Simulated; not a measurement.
# B2Pr2Pd6, a composed functional: a self-consistent calculation at fixed positions

Program: an electronic-structure code (development build), plane waves with its own PAW datasets. The cell is strained, with displaced atoms. It was generated, and needn't be a real material.

## Input

Lengths are in Å, energies in eV and positions fractional. Keys for the starting density, mixing and convergence are left out.

```yaml
crystal:
  lattice:
    - [8.581173, 0.032678, 0.153885]
    - [0.016339, 4.26869, 0.099809]
    - [0.076942, 0.099809, 4.351544]
  atoms:
    - { symbol: B, position: [0.253678, 0.509854, 0.495825] }
    - { symbol: B, position: [0.747895, 0.484187, 0.506813] }
    - { symbol: Pr, position: [0.991434, 0.017815, 0.985493] }
    - { symbol: Pr, position: [0.508812, 0.007433, 0.993833] }
    - { symbol: Pd, position: [0.01049, 0.53124, 0.50734] }
    - { symbol: Pd, position: [0.496584, 0.512481, 0.533744] }
    - { symbol: Pd, position: [0.269074, 0.979084, 0.503415] }
    - { symbol: Pd, position: [0.760566, 0.017428, 0.503898] }
    - { symbol: Pd, position: [0.257074, 0.504145, 0.026492] }
    - { symbol: Pd, position: [0.744136, 0.510847, 0.001148] }
kpoints:
  mp_grid: { grid: [2, 4, 4], shift: [0.5, 0.0, 0.5] }
magnetization:
  spin_polarized: false
scf:
  occupations: { method: gaussian, width: 0.1365 }
  lower_state_search: standard
hamiltonian:
  pseudopotentials: { kind: paw }
  xc: { exchange: r2scan, correlation: pbe }
basis:
  ecutwfc: 500
```

## Result

- Free energy: -56122.0465 eV per cell, -5612.2047 eV per atom (its zero depends on the PAW datasets)
- Energy extrapolated to zero smearing: -56121.9051 eV per cell
- Valence electrons: 140
- k-points at the start of the run: 16
- Spin: not polarised

Electrons near each atom are the smooth valence density's integral over a sphere (radii in Å: B 1.15, Pr 1.40, Pd 1.40). The spheres may overlap, only waves up to 11 Å⁻¹ are summed, and the values aren't ionic charges.

| Atom | Electrons |
|---|---|
| B 1 | 3.25 |
| B 2 | 3.09 |
| Pr 3 | 10.43 |
| Pr 4 | 10.47 |
| Pd 5 | 17.51 |
| Pd 6 | 17.59 |
| Pd 7 | 17.56 |
| Pd 8 | 17.60 |
| Pd 9 | 17.52 |
| Pd 10 | 17.54 |

Long-wave Fourier components of the smooth valence density, as its integral over the cell times exp(-iG·r), in electrons:

| h k l | d, Å | Re | Im |
|---|---|---|---|
| 1 0 0 | 8.577 | -2.42 | -0.14 |
| 0 0 1 | 4.346 | -16.4 | 3.02 |
| 2 0 0 | 4.288 | -16.1 | 4.31 |
| 0 1 0 | 4.265 | -16.3 | 4.22 |
| 1 0 1 | 3.933 | -2.97 | 0.38 |
| 1 1 0 | 3.829 | 3.94 | 2.87 |
| 1 0 -1 | 3.823 | 1.68 | 3.91 |
| 1 -1 0 | 3.809 | -2.63 | 1.37 |
| 0 1 1 | 3.117 | -9.91 | -2.93 |
| 2 0 1 | 3.108 | -9.41 | 2.16 |
| 2 1 0 | 3.034 | -8.64 | 6.22 |
| 2 -1 0 | 3.014 | -8.93 | 4.08 |
| 2 0 -1 | 3.000 | -9.50 | -8.37 |
| 0 1 -1 | 2.976 | -9.66 | -3.43 |

This state isn't known to be the ground state.
